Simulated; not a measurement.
# Ba3In2O6, a composed functional: a self-consistent calculation at fixed positions

Program: an electronic-structure code (development build), plane waves with its own PAW datasets. The cell is a known structure type with other elements put in, at an estimated volume, with no exact symmetry. It was generated, and needn't be a real material.

## Input

Lengths are in Å, energies in eV and positions fractional. Keys for the starting density, mixing and convergence are left out.

```yaml
crystal:
  lattice:
    - [0.00137749, 4.17582846, -0.01364785]
    - [4.16476786, 0.00137749, -0.00687256]
    - [2.10088624, 2.12397902, -10.81368133]
  atoms:
    - { symbol: Ba, position: [0.488522, 0.494541, 0.004751] }
    - { symbol: Ba, position: [0.262032, 0.28534, 0.356409] }
    - { symbol: Ba, position: [0.636905, 0.690244, 0.636642] }
    - { symbol: In, position: [0.08056, 0.121049, 0.80854] }
    - { symbol: In, position: [0.922645, 0.893274, 0.197361] }
    - { symbol: O, position: [0.624758, 0.027353, 0.810571] }
    - { symbol: O, position: [0.039101, 0.543047, 0.836269] }
    - { symbol: O, position: [0.488425, 0.855839, 0.173364] }
    - { symbol: O, position: [0.929934, 0.389275, 0.17061] }
    - { symbol: O, position: [0.226857, 0.21204, 0.599788] }
    - { symbol: O, position: [0.857774, 0.822159, 0.4033] }
kpoints:
  mp_grid: { grid: [5, 5, 2], shift: [0.5, 0.5, 0.0] }
magnetization:
  spin_polarized: false
scf:
  occupations: { method: fermi_dirac }
  lower_state_search: "off"
hamiltonian:
  pseudopotentials: { kind: paw }
  xc: { exchange: { pbe: 0.13, rpw86: 0.87 }, correlation: pbe }
basis:
  ecutwfc: 420
```

## Result

- Free energy: -32714.7377 eV per cell, -2974.0671 eV per atom (its zero depends on the PAW datasets)
- Energy extrapolated to zero smearing: -32714.7308 eV per cell
- Valence electrons: 92
- k-points at the start of the run: 26
- Spin: not polarised

Electrons near each atom are the smooth valence density's integral over a sphere (radii in Å: Ba 1.40, In 1.40, O 0.95). The spheres may overlap, only waves up to 11 Å⁻¹ are summed, and the values aren't ionic charges.

| Atom | Electrons |
|---|---|
| Ba 1 | 7.43 |
| Ba 2 | 7.44 |
| Ba 3 | 7.41 |
| In 4 | 12.08 |
| In 5 | 11.94 |
| O 6 | 5.70 |
| O 7 | 5.74 |
| O 8 | 5.73 |
| O 9 | 5.71 |
| O 10 | 5.57 |
| O 11 | 5.61 |

Long-wave Fourier components of the smooth valence density, as its integral over the cell times exp(-iG·r), in electrons:

| h k l | d, Å | Re | Im |
|---|---|---|---|
| 0 0 1 | 10.803 | 6.97 | -0.42 |
| 0 0 2 | 5.402 | -21.2 | -0.50 |
| 1 0 1 | 4.105 | 6.10 | 0.12 |
| 1 0 0 | 4.095 | 11.9 | 1.33 |
| 0 1 1 | 4.092 | 6.87 | -0.12 |
| 0 1 0 | 4.087 | 8.23 | -0.21 |
| 1 0 2 | 3.623 | -8.81 | 4.80 |
| 0 1 2 | 3.611 | -7.18 | 1.75 |
| 1 0 -1 | 3.602 | -5.36 | 4.54 |
| 0 0 3 | 3.601 | -19.1 | 0.12 |
| 0 1 -1 | 3.600 | -12.0 | 0.70 |
| 1 0 3 | 3.013 | -14.6 | -5.65 |
| 0 1 3 | 3.004 | -13.6 | -3.45 |
| 0 1 -2 | 2.994 | -16.3 | -1.55 |

This state isn't known to be the ground state.
